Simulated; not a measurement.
# Ni4Ge2O8, PBE +U: a self-consistent calculation at fixed positions

Program: an electronic-structure code (development build), plane waves with its own PAW datasets. The cell is a known structure type with other elements put in, at an estimated volume. It was generated, and needn't be a real material.

## Input

Lengths are in Å, energies in eV and positions fractional. Keys for the starting density, mixing and convergence are left out.

```yaml
crystal:
  lattice:
    - [5.18670167, 0.0, 0.0]
    - [0.0, 9.14129043, 0.0]
    - [0.0, 0.0, 2.91172917]
  atoms:
    - { symbol: Ni, position: [0.0622, 0.3222, 0.5] }
    - { symbol: Ni, position: [0.9378, 0.6778, 0.5] }
    - { symbol: Ni, position: [0.5622, 0.1778, 0.5] }
    - { symbol: Ni, position: [0.4378, 0.8222, 0.5] }
    - { symbol: Ge, position: [0.0, 0.0, 0.0] }
    - { symbol: Ge, position: [0.5, 0.5, 0.0] }
    - { symbol: O, position: [0.2295, 0.0433, 0.5] }
    - { symbol: O, position: [0.7705, 0.9567, 0.5] }
    - { symbol: O, position: [0.7295, 0.4567, 0.5] }
    - { symbol: O, position: [0.2705, 0.5433, 0.5] }
    - { symbol: O, position: [0.3722, 0.3141, 0.0] }
    - { symbol: O, position: [0.6278, 0.6859, 0.0] }
    - { symbol: O, position: [0.8722, 0.1859, 0.0] }
    - { symbol: O, position: [0.1278, 0.8141, 0.0] }
kpoints:
  mp_grid: { grid: [4, 2, 6], shift: [0.0, 0.5, 0.5] }
magnetization:
  spin_polarized: true
scf:
  occupations: { method: fermi_dirac, width: 0.0131 }
hamiltonian:
  pseudopotentials: { kind: paw }
  xc: pbe
  hubbard:
    projectors: all-electron-ortho-atomic
    sites: [{ species: Ni, l: d, u_eff: 1.08 }]
basis:
  ecutwfc: 420
```

## Result

- Free energy: -36479.7812 eV per cell, -2605.6987 eV per atom (its zero depends on the PAW datasets)
- Energy extrapolated to zero smearing: -36479.7812 eV per cell
- Valence electrons: 148
- k-points at the start of the run: 24 (the crystal's symmetry wasn't imposed)
- Spin: collinear
- Total spin moment of the cell: about 0.0 μB

Electrons near each atom are the smooth valence density's integral over a sphere (radii in Å: Ni 1.38, Ge 1.40, O 0.95). The spheres may overlap, only waves up to 11 Å⁻¹ are summed, and the values aren't ionic charges. The spin moments are the program's own, from other spheres that don't overlap.

| Atom | Electrons | Spin moment, μB |
|---|---|---|
| Ni 1 | 17.27 | 1.53 |
| Ni 2 | 17.27 | 1.53 |
| Ni 3 | 17.27 | -1.53 |
| Ni 4 | 17.27 | -1.53 |
| Ge 5 | 14.69 | 0.00 |
| Ge 6 | 14.69 | 0.00 |
| O 7 | 5.74 | -0.07 |
| O 8 | 5.74 | -0.07 |
| O 9 | 5.74 | 0.07 |
| O 10 | 5.74 | 0.07 |
| O 11 | 5.72 | -0.05 |
| O 12 | 5.72 | -0.05 |
| O 13 | 5.72 | 0.05 |
| O 14 | 5.72 | 0.05 |

Long-wave Fourier components of the smooth valence density, as its integral over the cell times exp(-iG·r), in electrons:

| h k l | d, Å | Re | Im |
|---|---|---|---|
| 0 2 0 | 4.571 | -12.1 | 0.00 |
| 1 1 0 | 4.511 | 5.97 | 0.00 |
| 1 -1 0 | 4.511 | 5.97 | 0.00 |
| 1 2 0 | 3.429 | 17.1 | 0.00 |
| 1 -2 0 | 3.429 | -17.1 | 0.00 |
| 0 0 1 | 2.912 | -34.4 | 0.00 |
| 1 3 0 | 2.627 | 54.0 | 0.00 |
| 1 -3 0 | 2.627 | 54.0 | 0.00 |
| 2 0 0 | 2.593 | 37.0 | 0.00 |
| 2 1 0 | 2.495 | -17.9 | 0.00 |
| 2 -1 0 | 2.495 | 17.9 | 0.00 |
| 0 2 1 | 2.456 | 22.9 | 0.00 |
| 0 2 -1 | 2.456 | 22.9 | 0.00 |
| 1 1 1 | 2.446 | 38.7 | 0.00 |

This state isn't known to be the ground state.
